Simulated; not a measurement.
# Cr2SiF6, PBE0: a self-consistent calculation at fixed positions

Program: an electronic-structure code (development build), plane waves with its own PAW datasets. The cell is a known structure type with other elements put in, at an estimated volume. It was generated, and needn't be a real material.

## Input

Lengths are in Å, energies in eV and positions fractional. Keys for the starting density, mixing and convergence are left out.

```yaml
crystal:
  lattice:
    - [0.0, 3.580239, 3.580239]
    - [3.580239, 0.0, 3.580239]
    - [3.580239, 3.580239, 0.0]
  atoms:
    - { symbol: Cr, position: [0.25, 0.25, 0.25] }
    - { symbol: Cr, position: [0.75, 0.75, 0.75] }
    - { symbol: Si, position: [0.0, 0.0, 0.0] }
    - { symbol: F, position: [0.7933, 0.2067, 0.2067] }
    - { symbol: F, position: [0.2067, 0.7933, 0.2067] }
    - { symbol: F, position: [0.2067, 0.7933, 0.7933] }
    - { symbol: F, position: [0.7933, 0.2067, 0.7933] }
    - { symbol: F, position: [0.2067, 0.2067, 0.7933] }
    - { symbol: F, position: [0.7933, 0.7933, 0.2067] }
kpoints:
  mp_grid: { grid: [3, 3, 3], shift: [0, 0, 0] }
magnetization:
  spin_polarized: false
scf:
  occupations: { method: fermi_dirac, width: 0.1032 }
hamiltonian:
  pseudopotentials: { kind: paw }
  xc: pbe0
basis:
  ecutwfc: 420
```

## Result

The hybrid ran on the mesh above. Its free energy and density were then corrected to a 4×4×4 mesh, by adding the change that a PBE run showed between the two meshes.

- Free energy: -12226.6314 eV per cell, -1358.5146 eV per atom (its zero depends on the PAW datasets)
- Valence electrons: 74
- k-points at the start of the run: 4
- Spin: not polarised

Electrons near each atom are the smooth valence density's integral over a sphere (radii in Å: Cr 1.40, Si 1.40, F 0.96). The spheres may overlap, only waves up to 11 Å⁻¹ are summed, and the values aren't ionic charges.

| Atom | Electrons |
|---|---|
| Cr 1 | 12.78 |
| Cr 2 | 12.78 |
| Si 3 | 15.88 |
| F 4 | 7.01 |
| F 5 | 7.01 |
| F 6 | 7.01 |
| F 7 | 7.01 |
| F 8 | 7.01 |
| F 9 | 7.01 |

Long-wave Fourier components of the smooth valence density, as its integral over the cell times exp(-iG·r), in electrons:

| h k l | d, Å | Re | Im |
|---|---|---|---|
| 0 0 1 | 4.134 | 11.8 | 0.00 |
| 0 1 0 | 4.134 | 11.8 | 0.00 |
| 1 0 0 | 4.134 | 11.8 | 0.00 |
| 1 1 1 | 4.134 | 11.8 | 0.00 |
| 0 1 1 | 3.580 | -5.81 | 0.00 |
| 1 0 1 | 3.580 | -5.81 | 0.00 |
| 1 1 0 | 3.580 | -5.81 | 0.00 |
| 0 1 -1 | 2.532 | 10.3 | 0.00 |
| 1 0 -1 | 2.532 | 10.3 | 0.00 |
| 1 1 2 | 2.532 | 10.3 | 0.00 |
| 1 2 1 | 2.532 | 10.3 | 0.00 |
| 1 -1 0 | 2.532 | 10.3 | 0.00 |
| 2 1 1 | 2.532 | 10.3 | 0.00 |
| 0 1 2 | 2.159 | -1.42 | 0.00 |

This state isn't known to be the ground state.
